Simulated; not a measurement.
# Sr2Na2O6B2, a composed functional: a self-consistent calculation at fixed positions

Program: an electronic-structure code (development build), plane waves with its own PAW datasets. The cell is a known structure type with other elements put in, at an estimated volume. It was generated, and needn't be a real material.

## Input

Lengths are in Å, energies in eV and positions fractional. Keys for the starting density, mixing and convergence are left out.

```yaml
crystal:
  lattice:
    - [4.695254, 2.728954, 0.0]
    - [4.695254, -2.728954, 0.0]
    - [0.933678, 0.0, -5.996567]
  atoms:
    - { symbol: Sr, position: [0.6666, 0.6666, 0.2564] }
    - { symbol: Sr, position: [0.3334, 0.3334, 0.7436] }
    - { symbol: Na, position: [0.0, 0.0, 0.0] }
    - { symbol: Na, position: [0.0, 0.0, 0.5] }
    - { symbol: O, position: [0.7977, 0.7977, 0.822] }
    - { symbol: O, position: [0.2023, 0.2023, 0.178] }
    - { symbol: O, position: [0.8153, 0.3893, 0.709] }
    - { symbol: O, position: [0.6107, 0.1847, 0.291] }
    - { symbol: O, position: [0.1847, 0.6107, 0.291] }
    - { symbol: O, position: [0.3893, 0.8153, 0.709] }
    - { symbol: B, position: [0.668, 0.668, 0.743] }
    - { symbol: B, position: [0.332, 0.332, 0.257] }
kpoints:
  mp_grid: { grid: [4, 4, 3], shift: [0.0, 0.0, 0.0] }
magnetization:
  spin_polarized: false
scf:
  occupations: { method: gaussian, width: 0.0427 }
  lower_state_search: "off"
hamiltonian:
  pseudopotentials: { kind: paw }
  xc: { exchange: r2scan, correlation: pbesol }
basis:
  ecutwfc: 500
```

## Result

- Free energy: -13856.2039 eV per cell, -1154.6837 eV per atom (its zero depends on the PAW datasets)
- Energy extrapolated to zero smearing: -13856.2039 eV per cell
- Valence electrons: 80
- k-points at the start of the run: 17
- Spin: not polarised

Electrons near each atom are the smooth valence density's integral over a sphere (radii in Å: Sr 1.40, Na 1.40, O 0.95, B 1.15). The spheres may overlap, only waves up to 11 Å⁻¹ are summed, and the values aren't ionic charges.

| Atom | Electrons |
|---|---|
| Sr 1 | 7.98 |
| Sr 2 | 7.98 |
| Na 3 | 8.42 |
| Na 4 | 8.47 |
| O 5 | 5.90 |
| O 6 | 5.90 |
| O 7 | 5.93 |
| O 8 | 5.93 |
| O 9 | 5.93 |
| O 10 | 5.93 |
| B 11 | 5.70 |
| B 12 | 5.70 |

Long-wave Fourier components of the smooth valence density, as the integral over the cell of the density times exp(-iG·r), in electrons:

| h k l | d, Å | Re | Im |
|---|---|---|---|
| 0 0 1 | 5.997 | -1.68 | 0.00 |
| 0 1 0 | 4.704 | 5.95 | 0.00 |
| 1 0 0 | 4.704 | 5.95 | 0.00 |
| 1 1 0 | 4.639 | 3.74 | 0.00 |
| 1 1 1 | 3.978 | 1.41 | 0.00 |
| 0 1 1 | 3.850 | -1.56 | 0.00 |
| 1 0 1 | 3.850 | -1.56 | 0.00 |
| 0 1 -1 | 3.569 | 6.95 | 0.00 |
| 1 0 -1 | 3.569 | 6.95 | 0.00 |
| 1 1 -1 | 3.423 | -11.4 | 0.00 |
| 0 0 2 | 2.998 | -20.2 | 0.00 |
| 1 -1 0 | 2.729 | 16.0 | 0.00 |
| 1 1 2 | 2.716 | 6.51 | 0.00 |
| 1 2 0 | 2.691 | 17.3 | 0.00 |

This state isn't known to be the ground state.
